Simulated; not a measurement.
# CePd2NiB, PBE: a self-consistent calculation at fixed positions

Program: an electronic-structure code (development build), plane waves with its own PAW datasets. The cell is a crystal's, with a point defect. It was generated, and needn't be a real material.

## Input

Lengths are in Å, energies in eV and positions fractional. Keys for the starting density, mixing and convergence are left out.

```yaml
crystal:
  lattice:
    - [4.142155, -0.047232, 0.023094]
    - [-0.047232, 4.283358, 0.04669]
    - [0.023094, 0.04669, 4.147731]
  atoms:
    - { symbol: Ce, position: [0.048593, 0.974748, 0.952165] }
    - { symbol: Pd, position: [0.984701, 0.500442, 0.466911] }
    - { symbol: Ni, position: [0.424179, 0.977831, 0.46071] }
    - { symbol: Pd, position: [0.518697, 0.514294, 0.019264] }
    - { symbol: B, position: [0.484375, 0.541377, 0.534069] }
kpoints:
  mp_grid: { grid: [4, 4, 4], shift: [0.5, 0.5, 0.0] }
magnetization:
  spin_polarized: false
scf:
  occupations: { method: fermi_dirac }
  lower_state_search: "off"
hamiltonian:
  pseudopotentials: { kind: paw }
  xc: pbe
basis:
  ecutwfc: 420
```

## Result

- Free energy: -26518.2013 eV per cell, -5303.6403 eV per atom (its zero depends on the PAW datasets)
- Energy extrapolated to zero smearing: -26518.0989 eV per cell
- Valence electrons: 69
- k-points at the start of the run: 32
- Spin: not polarised

Electrons near each atom are the smooth valence density's integral over a sphere (radii in Å: Ce 1.40, Pd 1.40, Ni 1.38, B 1.15). The spheres may overlap, only waves up to 11 Å⁻¹ are summed, and the values aren't ionic charges.

| Atom | Electrons |
|---|---|
| Ce 1 | 9.54 |
| Pd 2 | 17.66 |
| Ni 3 | 17.95 |
| Pd 4 | 17.70 |
| B 5 | 3.29 |

Long-wave Fourier components of the smooth valence density, as its integral over the cell times exp(-iG·r), in electrons:

| h k l | d, Å | Re | Im |
|---|---|---|---|
| 0 1 0 | 4.282 | -8.14 | 5.20 |
| 0 0 1 | 4.147 | -10.0 | -5.87 |
| 1 0 0 | 4.141 | -8.94 | -6.40 |
| 0 1 1 | 3.013 | -7.32 | 1.03 |
| 1 -1 0 | 3.011 | -7.46 | -7.59 |
| 1 0 1 | 2.947 | -6.24 | 8.01 |
| 0 1 -1 | 2.946 | -8.01 | -1.98 |
| 1 1 0 | 2.944 | -5.52 | -12.2 |
| 1 0 -1 | 2.913 | -4.80 | 2.25 |
| 1 -1 -1 | 2.445 | 32.5 | -1.63 |
| 1 -1 1 | 2.428 | 30.5 | 7.52 |
| 1 1 1 | 2.428 | 27.9 | 9.76 |
| 1 1 -1 | 2.374 | 31.1 | 1.24 |
| 0 2 0 | 2.141 | 29.0 | 1.84 |

This state isn't known to be the ground state.
